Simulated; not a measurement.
# Ho4Si8Ru4, PBE: a self-consistent calculation at fixed positions

Program: an electronic-structure code (development build), plane waves with its own PAW datasets. The cell is a known structure type with other elements put in, at an estimated volume. It was generated, and needn't be a real material.

## Input

Lengths are in Å, energies in eV and positions fractional. Keys for the starting density, mixing and convergence are left out.

```yaml
crystal:
  lattice:
    - [0.0, 0.0, 8.730743]
    - [4.200902, 0.0, 0.0]
    - [2.100451, 7.910873, -4.365371]
  atoms:
    - { symbol: Ho, position: [0.2543, 0.0, 0.0] }
    - { symbol: Ho, position: [0.7457, 0.0, 0.0] }
    - { symbol: Si, position: [0.0866, 0.4134, 0.1732] }
    - { symbol: Si, position: [0.9134, 0.5866, 0.8268] }
    - { symbol: Si, position: [0.5768, 0.4232, 0.1536] }
    - { symbol: Si, position: [0.4232, 0.5768, 0.8464] }
    - { symbol: Ho, position: [0.7176, 0.7824, 0.4352] }
    - { symbol: Ho, position: [0.2824, 0.2176, 0.5648] }
    - { symbol: Si, position: [0.6371, 0.2059, 0.5882] }
    - { symbol: Si, position: [0.0489, 0.7941, 0.4118] }
    - { symbol: Si, position: [0.3629, 0.7941, 0.4118] }
    - { symbol: Si, position: [0.9511, 0.2059, 0.5882] }
    - { symbol: Ru, position: [0.3761, 0.3554, 0.2892] }
    - { symbol: Ru, position: [0.0869, 0.6446, 0.7108] }
    - { symbol: Ru, position: [0.6239, 0.6446, 0.7108] }
    - { symbol: Ru, position: [0.9131, 0.3554, 0.2892] }
kpoints:
  mp_grid: { grid: [3, 5, 3], shift: [0.0, 0.5, 0.5] }
magnetization:
  spin_polarized: false
scf:
  occupations: { method: fermi_dirac, width: 0.1118 }
  lower_state_search: "off"
hamiltonian:
  pseudopotentials: { kind: paw }
  xc: pbe
basis:
  ecutwfc: 420
```

## Result

- Free energy: -73878.5632 eV per cell, -4617.4102 eV per atom (its zero depends on the PAW datasets)
- Energy extrapolated to zero smearing: -73876.9593 eV per cell
- Valence electrons: 180
- k-points at the start of the run: 16
- Spin: not polarised

Electrons near each atom are the smooth valence density's integral over a sphere (radii in Å: Ho 1.40, Si 1.40, Ru 1.40). The spheres may overlap, only waves up to 11 Å⁻¹ are summed, and the values aren't ionic charges.

| Atom | Electrons |
|---|---|
| Ho 1 | 18.88 |
| Ho 2 | 18.88 |
| Si 3 | 3.75 |
| Si 4 | 3.75 |
| Si 5 | 3.35 |
| Si 6 | 3.35 |
| Ho 7 | 19.16 |
| Ho 8 | 19.16 |
| Si 9 | 3.64 |
| Si 10 | 3.64 |
| Si 11 | 3.64 |
| Si 12 | 3.64 |
| Ru 13 | 15.53 |
| Ru 14 | 15.53 |
| Ru 15 | 15.53 |
| Ru 16 | 15.53 |

Long-wave Fourier components of the smooth valence density, as its integral over the cell times exp(-iG·r), in electrons:

| h k l | d, Å | Re | Im |
|---|---|---|---|
| 0 0 1 | 7.911 | -15.9 | 0.00 |
| 1 0 -1 | 7.644 | -2.90 | 0.00 |
| 1 0 0 | 7.644 | -2.90 | 0.00 |
| 1 0 1 | 4.514 | 8.33 | 0.00 |
| 1 0 -2 | 4.514 | 8.33 | 0.00 |
| 2 0 -1 | 4.365 | -43.1 | 0.00 |
| 0 1 0 | 4.060 | 4.06 | 0.00 |
| 0 1 1 | 4.060 | 4.06 | 0.00 |
| 0 0 2 | 3.955 | 11.6 | 0.00 |
| 2 0 -2 | 3.822 | -42.9 | 0.00 |
| 2 0 0 | 3.822 | -42.9 | 0.00 |
| 1 1 0 | 3.785 | -33.5 | 0.00 |
| 1 -1 -1 | 3.785 | -33.5 | 0.00 |
| 1 1 1 | 3.415 | 25.0 | 0.00 |

This state isn't known to be the ground state.
